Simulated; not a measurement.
# Ir2Mo2, PBE: a self-consistent calculation at fixed positions

Program: an electronic-structure code (development build), plane waves with its own PAW datasets. The cell is strained, with displaced atoms. It was generated, and needn't be a real material.

## Input

Lengths are in Å, energies in eV and positions fractional. Keys for the starting density, mixing and convergence are left out.

```yaml
crystal:
  lattice:
    - [4.324756, 0.003593, -0.018592]
    - [0.002233, 2.687588, -0.005976]
    - [-0.020166, -0.010432, 4.74162]
  atoms:
    - { symbol: Ir, position: [0.242113, 0.487162, 0.681541] }
    - { symbol: Ir, position: [0.757789, 0.519261, 0.32364] }
    - { symbol: Mo, position: [0.252551, 0.013383, 0.153679] }
    - { symbol: Mo, position: [0.745711, 0.03782, 0.83621] }
kpoints:
  mp_grid: { grid: [4, 7, 4], shift: [0.5, 0.0, 0.0] }
magnetization:
  spin_polarized: false
scf:
  occupations: { method: fermi_dirac }
  lower_state_search: "off"
hamiltonian:
  pseudopotentials: { kind: paw }
  xc: pbe
basis:
  ecutwfc: 420
```

## Result

- Free energy: -33783.4004 eV per cell, -8445.8501 eV per atom (its zero depends on the PAW datasets)
- Energy extrapolated to zero smearing: -33783.3526 eV per cell
- Valence electrons: 62
- k-points at the start of the run: 56
- Spin: not polarised

Electrons near each atom are the smooth valence density's integral over a sphere (radii in Å: Ir 1.40, Mo 1.40). The spheres may overlap, only waves up to 11 Å⁻¹ are summed, and the values aren't ionic charges.

| Atom | Electrons |
|---|---|
| Ir 1 | 16.47 |
| Ir 2 | 16.42 |
| Mo 3 | 13.20 |
| Mo 4 | 13.22 |

Long-wave Fourier components of the smooth valence density, as its integral over the cell times exp(-iG·r), in electrons:

| h k l | d, Å | Re | Im |
|---|---|---|---|
| 0 0 1 | 4.742 | 0.10 | 0.56 |
| 1 0 0 | 4.325 | 0.83 | 0.00 |
| 1 0 -1 | 3.209 | -5.83 | -0.69 |
| 1 0 1 | 3.182 | 4.53 | -0.83 |
| 0 1 0 | 2.688 | -4.17 | -1.84 |
| 0 0 2 | 2.371 | -14.1 | 0.01 |
| 0 1 -1 | 2.342 | 10.2 | -1.05 |
| 0 1 1 | 2.334 | 14.3 | -1.15 |
| 1 1 0 | 2.284 | -1.53 | -0.04 |
| 1 -1 0 | 2.281 | -0.32 | -0.15 |
| 2 0 0 | 2.162 | -22.7 | -0.12 |
| 1 0 -2 | 2.086 | 17.7 | -0.20 |
| 1 0 2 | 2.071 | -18.0 | -0.26 |
| 1 1 -1 | 2.065 | 19.3 | -1.51 |

This state isn't known to be the ground state.
